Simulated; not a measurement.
# Os, HSE06: a self-consistent calculation at fixed positions

Program: an electronic-structure code (development build), plane waves with its own PAW datasets. The cell is a known structure type with other elements put in, then strained and with its atoms displaced. It was generated, and needn't be a real material.

## Input

Lengths are in Å, energies in eV and positions fractional. Keys for the starting density, mixing and convergence are left out.

```yaml
crystal:
  lattice:
    - [-0.020982, 1.809688, 1.833718]
    - [1.86561, -0.03185, 1.844586]
    - [1.896968, 1.851915, -0.063208]
  atoms:
    - { symbol: Os, position: [0.002321, 0.981537, 0.004831] }
kpoints:
  mp_grid: { grid: [5, 5, 5], shift: [0, 0, 0] }
magnetization:
  spin_polarized: false
scf:
  occupations: { method: fermi_dirac }
hamiltonian:
  pseudopotentials: { kind: paw }
  xc: hse06
basis:
  ecutwfc: 420
```

## Result

The hybrid ran on the mesh above. Its free energy and density were then corrected to a 8×8×8 mesh, by adding the change that a PBE run showed between the two meshes.

- Free energy: -11385.6015 eV per cell, -11385.6015 eV per atom (its zero depends on the PAW datasets)
- Valence electrons: 16
- k-points at the start of the run: 63
- Spin: not polarised

Electrons near each atom are the smooth valence density's integral over a sphere (radii in Å: Os 1.40). The spheres may overlap, only waves up to 11 Å⁻¹ are summed, and the values aren't ionic charges.

| Atom | Electrons |
|---|---|
| Os 1 | 15.49 |

Long-wave Fourier components of the smooth valence density, as its integral over the cell times exp(-iG·r), in electrons:

| h k l | d, Å | Re | Im |
|---|---|---|---|
| 0 0 1 | 2.211 | 6.03 | -0.18 |
| 0 1 0 | 2.163 | 5.77 | 0.67 |
| 1 0 0 | 2.145 | 5.72 | -0.08 |
| 1 1 1 | 2.114 | 5.54 | 0.40 |
| 0 1 1 | 1.891 | 4.50 | 0.39 |
| 1 1 0 | 1.869 | 4.38 | 0.45 |
| 1 0 1 | 1.846 | 4.29 | -0.19 |
| 1 0 -1 | 1.348 | 1.80 | 0.03 |
| 0 1 -1 | 1.340 | 1.76 | 0.26 |
| 1 1 2 | 1.324 | 1.68 | 0.07 |
| 1 -1 0 | 1.318 | 1.64 | -0.22 |
| 1 2 1 | 1.311 | 1.58 | 0.30 |
| 2 1 1 | 1.288 | 1.51 | 0.09 |
| 0 1 2 | 1.151 | 0.86 | 0.05 |

This state isn't known to be the ground state.
